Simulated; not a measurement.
# P4Rb4Pd2, a composed functional: a self-consistent calculation at fixed positions

Program: an electronic-structure code (development build), plane waves with its own PAW datasets. The cell is a known structure type with other elements put in, at an estimated volume. It was generated, and needn't be a real material.

## Input

Lengths are in Å, energies in eV and positions fractional. Keys for the starting density, mixing and convergence are left out.

```yaml
crystal:
  lattice:
    - [6.673151, 0.0, 0.0]
    - [3.336575, -7.296888, 0.0]
    - [0.0, 0.0, -6.195372]
  atoms:
    - { symbol: P, position: [0.2822, 0.7764, 0.75] }
    - { symbol: P, position: [0.7178, 0.2236, 0.25] }
    - { symbol: P, position: [0.0586, 0.2236, 0.25] }
    - { symbol: P, position: [0.9414, 0.7764, 0.75] }
    - { symbol: Rb, position: [0.4194, 0.1612, 0.75] }
    - { symbol: Rb, position: [0.5806, 0.8388, 0.25] }
    - { symbol: Pd, position: [0.0, 0.0, 0.0] }
    - { symbol: Pd, position: [0.0, 0.0, 0.5] }
    - { symbol: Rb, position: [0.7118, 0.5764, 0.75] }
    - { symbol: Rb, position: [0.2882, 0.4236, 0.25] }
kpoints:
  mp_grid: { grid: [3, 3, 3], shift: [0.0, 0.5, 0.0] }
magnetization:
  spin_polarized: false
scf:
  occupations: { method: fermi_dirac }
  lower_state_search: "off"
hamiltonian:
  pseudopotentials: { kind: paw }
  xc:
    exchange: { pbe: { weight: 1.0, kappa: 0.47, mu: 0.2215 } }
    correlation: { pbe: { weight: 1.0, beta: 0.0625 } }
basis:
  ecutwfc: 420
```

## Result

- Free energy: -29987.3535 eV per cell, -2998.7354 eV per atom (its zero depends on the PAW datasets)
- Energy extrapolated to zero smearing: -29987.3347 eV per cell
- Valence electrons: 92
- k-points at the start of the run: 8
- Spin: not polarised

Electrons near each atom are the smooth valence density's integral over a sphere (radii in Å: P 1.39, Rb 1.40, Pd 1.40). The spheres may overlap, only waves up to 11 Å⁻¹ are summed, and the values aren't ionic charges.

| Atom | Electrons |
|---|---|
| P 1 | 4.55 |
| P 2 | 4.55 |
| P 3 | 4.55 |
| P 4 | 4.55 |
| Rb 5 | 7.45 |
| Rb 6 | 7.45 |
| Pd 7 | 17.26 |
| Pd 8 | 17.26 |
| Rb 9 | 7.61 |
| Rb 10 | 7.61 |

Long-wave Fourier components of the smooth valence density, as its integral over the cell times exp(-iG·r), in electrons:

| h k l | d, Å | Re | Im |
|---|---|---|---|
| 0 1 0 | 7.297 | 30.8 | 0.00 |
| 1 0 0 | 6.069 | 22.3 | 0.00 |
| 1 1 0 | 6.069 | 22.3 | 0.00 |
| 0 1 1 | 4.723 | -8.53 | 0.00 |
| 0 1 -1 | 4.723 | 8.53 | 0.00 |
| 1 0 1 | 4.335 | -2.03 | 0.00 |
| 1 0 -1 | 4.335 | 2.03 | 0.00 |
| 1 1 1 | 4.335 | 2.03 | 0.00 |
| 1 1 -1 | 4.335 | -2.03 | 0.00 |
| 1 2 0 | 3.931 | 31.4 | 0.00 |
| 1 -1 0 | 3.931 | 31.4 | 0.00 |
| 0 2 0 | 3.648 | 18.4 | 0.00 |
| 2 1 0 | 3.337 | 38.5 | 0.00 |
| 1 2 1 | 3.319 | -19.8 | 0.00 |

This state isn't known to be the ground state.
